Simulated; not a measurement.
# CoCl2, HSE06: a self-consistent calculation at fixed positions

Program: an electronic-structure code (development build), plane waves with its own PAW datasets. The cell is strained, with displaced atoms. It was generated, and needn't be a real material.

## Input

Lengths are in Å, energies in eV and positions fractional. Keys for the starting density, mixing and convergence are left out.

```yaml
crystal:
  lattice:
    - [1.775062, 3.010521, -0.057664]
    - [-1.807156, 3.029051, -0.010957]
    - [-1.87303, 0.950907, 5.795049]
  atoms:
    - { symbol: Co, position: [0.017182, 0.04737, 0.945466], spin: 3.0 }
    - { symbol: Cl, position: [0.257352, 0.559571, 0.732069] }
    - { symbol: Cl, position: [0.824484, 0.539357, 0.231691] }
kpoints:
  mp_grid: { grid: [4, 4, 2], shift: [0, 0, 0] }
magnetization:
  spin_polarized: true
scf:
  occupations: { method: cold, width: 0.0279 }
hamiltonian:
  pseudopotentials: { kind: paw }
  xc: hse06
basis:
  ecutwfc: 420
```

## Result

The hybrid ran on the mesh above. Its free energy and density were then corrected to a 6×6×3 mesh, by adding the change that a PBE run showed between the two meshes.

- Free energy: -7287.8370 eV per cell, -2429.2790 eV per atom (its zero depends on the PAW datasets)
- Valence electrons: 31
- k-points at the start of the run: 20
- Spin: collinear
- Total spin moment of the cell: about 3.0 μB

Electrons near each atom are the smooth valence density's integral over a sphere (radii in Å: Co 1.39, Cl 1.28). The spheres may overlap, only waves up to 11 Å⁻¹ are summed, and the values aren't ionic charges. The spin moments are the program's own, from other spheres that don't overlap.

| Atom | Electrons | Spin moment, μB |
|---|---|---|
| Co 1 | 16.01 | 2.67 |
| Cl 2 | 6.32 | 0.11 |
| Cl 3 | 6.22 | 0.10 |

Long-wave Fourier components of the smooth valence density, as its integral over the cell times exp(-iG·r), in electrons:

| h k l | d, Å | Re | Im |
|---|---|---|---|
| 0 0 1 | 5.780 | 14.4 | 5.03 |
| 0 1 1 | 3.053 | 12.0 | 0.66 |
| 1 0 0 | 3.001 | 13.7 | -1.70 |
| 1 1 0 | 2.986 | 10.5 | -4.30 |
| 1 0 -1 | 2.922 | 4.86 | -2.95 |
| 0 1 0 | 2.905 | 5.29 | -1.52 |
| 0 0 2 | 2.890 | 2.98 | 6.28 |
| 1 1 1 | 2.831 | 6.30 | 2.08 |
| 0 1 2 | 2.532 | 15.7 | 3.88 |
| 1 1 -1 | 2.505 | 12.2 | -10.8 |
| 1 0 1 | 2.464 | 15.6 | 1.93 |
| 1 0 -2 | 2.337 | 6.65 | -7.21 |
| 0 1 -1 | 2.296 | 8.71 | -6.44 |
| 1 1 2 | 2.252 | 10.6 | 2.77 |

This state isn't known to be the ground state.
